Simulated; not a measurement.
# Au4Sb2, r2SCAN: a self-consistent calculation at fixed positions

Program: an electronic-structure code (development build), plane waves with its own PAW datasets. The cell is a known structure type with other elements put in, then strained and with its atoms displaced. It was generated, and needn't be a real material.

## Input

Lengths are in Å, energies in eV and positions fractional. Keys for the starting density, mixing and convergence are left out.

```yaml
crystal:
  lattice:
    - [4.232162, -0.033264, 0.013328]
    - [-0.033264, 4.244526, -0.018689]
    - [0.020337, -0.028516, 6.463733]
  atoms:
    - { symbol: Au, position: [0.004705, 0.976711, 0.014615] }
    - { symbol: Au, position: [0.476232, 0.552977, 0.027898] }
    - { symbol: Sb, position: [0.515733, 0.051018, 0.728833] }
    - { symbol: Sb, position: [0.987234, 0.461082, 0.291625] }
    - { symbol: Au, position: [0.5278, 0.02477, 0.294466] }
    - { symbol: Au, position: [0.036551, 0.486813, 0.775381] }
kpoints:
  mp_grid: { grid: [4, 4, 3], shift: [0.5, 0.0, 0.5] }
magnetization:
  spin_polarized: false
scf:
  occupations: { method: gaussian, width: 0.0193 }
  lower_state_search: "off"
hamiltonian:
  pseudopotentials: { kind: paw }
  xc: r2scan
basis:
  ecutwfc: 500
```

## Result

- Free energy: -65649.8925 eV per cell, -10941.6487 eV per atom (its zero depends on the PAW datasets)
- Energy extrapolated to zero smearing: -65649.8919 eV per cell
- Valence electrons: 106
- k-points at the start of the run: 24
- Spin: not polarised

Electrons near each atom are the smooth valence density's integral over a sphere (radii in Å: Au 1.40, Sb 1.40). The spheres may overlap, only waves up to 11 Å⁻¹ are summed, and the values aren't ionic charges.

| Atom | Electrons |
|---|---|
| Au 1 | 18.23 |
| Au 2 | 18.25 |
| Sb 3 | 13.13 |
| Sb 4 | 13.19 |
| Au 5 | 18.05 |
| Au 6 | 18.13 |

Long-wave Fourier components of the smooth valence density, as its integral over the cell times exp(-iG·r), in electrons:

| h k l | d, Å | Re | Im |
|---|---|---|---|
| 0 0 1 | 6.463 | 26.4 | -3.74 |
| 0 1 0 | 4.244 | 0.28 | -2.75 |
| 1 0 0 | 4.232 | 0.02 | -1.43 |
| 0 1 -1 | 3.562 | -4.60 | 13.7 |
| 1 0 1 | 3.550 | 9.37 | 3.20 |
| 0 1 1 | 3.534 | -2.92 | 1.63 |
| 1 0 -1 | 3.530 | 0.06 | -10.8 |
| 0 0 2 | 3.232 | -15.6 | 6.21 |
| 1 -1 0 | 3.020 | -18.4 | 6.79 |
| 1 1 0 | 2.973 | -15.8 | 5.52 |
| 1 -1 1 | 2.748 | 25.2 | 0.90 |
| 1 -1 -1 | 2.725 | 23.6 | 5.90 |
| 1 1 -1 | 2.703 | 29.0 | 2.27 |
| 1 1 1 | 2.700 | 20.6 | -4.59 |

This state isn't known to be the ground state.
